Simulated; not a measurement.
# Ag2Sn2Gd2, r2SCAN: a self-consistent calculation at fixed positions

Program: an electronic-structure code (development build), plane waves with its own PAW datasets. The cell is a known structure type with other elements put in, at an estimated volume. It was generated, and needn't be a real material.

## Input

Lengths are in Å, energies in eV and positions fractional. Keys for the starting density, mixing and convergence are left out.

```yaml
crystal:
  lattice:
    - [4.803283, 0.0, 0.0]
    - [-2.401642, 4.159769, 0.0]
    - [0.0, 0.0, 7.532632]
  atoms:
    - { symbol: Ag, position: [0.6667, 0.3333, 0.30797] }
    - { symbol: Ag, position: [0.3334, 0.6667, 0.80797] }
    - { symbol: Sn, position: [0.6667, 0.3333, 0.72] }
    - { symbol: Sn, position: [0.3334, 0.6667, 0.22] }
    - { symbol: Gd, position: [0.0, 0.0, 0.0] }
    - { symbol: Gd, position: [0.0, 0.0, 0.5] }
kpoints:
  mp_grid: { grid: [4, 4, 3], shift: [0.0, 0.0, 0.5] }
magnetization:
  spin_polarized: false
scf:
  occupations: { method: fermi_dirac }
  lower_state_search: standard
hamiltonian:
  pseudopotentials: { kind: paw }
  xc: r2scan
basis:
  ecutwfc: 500
```

## Result

- Free energy: -45965.4831 eV per cell, -7660.9139 eV per atom (its zero depends on the PAW datasets)
- Energy extrapolated to zero smearing: -45965.3150 eV per cell
- Valence electrons: 102
- k-points at the start of the run: 17
- Spin: not polarised

Electrons near each atom are the smooth valence density's integral over a sphere (radii in Å: Ag 1.40, Sn 1.40, Gd 1.40). The spheres may overlap, only waves up to 11 Å⁻¹ are summed, and the values aren't ionic charges.

| Atom | Electrons |
|---|---|
| Ag 1 | 18.14 |
| Ag 2 | 18.14 |
| Sn 3 | 12.35 |
| Sn 4 | 12.35 |
| Gd 5 | 15.78 |
| Gd 6 | 15.78 |

Long-wave Fourier components of the smooth valence density, as its integral over the cell times exp(-iG·r), in electrons:

| h k l | d, Å | Re | Im |
|---|---|---|---|
| 0 1 0 | 4.160 | 0.67 | 0.00 |
| 1 0 0 | 4.160 | 0.66 | 0.01 |
| 1 -1 0 | 4.160 | 0.66 | 0.01 |
| 0 0 2 | 3.766 | -15.0 | 12.2 |
| 0 1 1 | 3.641 | -6.92 | 11.9 |
| 0 1 -1 | 3.641 | 6.92 | 11.9 |
| 1 0 1 | 3.641 | 6.92 | -11.9 |
| 1 0 -1 | 3.641 | -6.93 | -11.9 |
| 1 -1 1 | 3.641 | -6.92 | 11.9 |
| 1 -1 -1 | 3.641 | 6.93 | 11.9 |
| 0 1 2 | 2.792 | 35.8 | -5.12 |
| 0 1 -2 | 2.792 | 35.8 | 5.12 |
| 1 0 2 | 2.792 | 35.8 | -5.12 |
| 1 0 -2 | 2.792 | 35.8 | 5.11 |

This state isn't known to be the ground state.
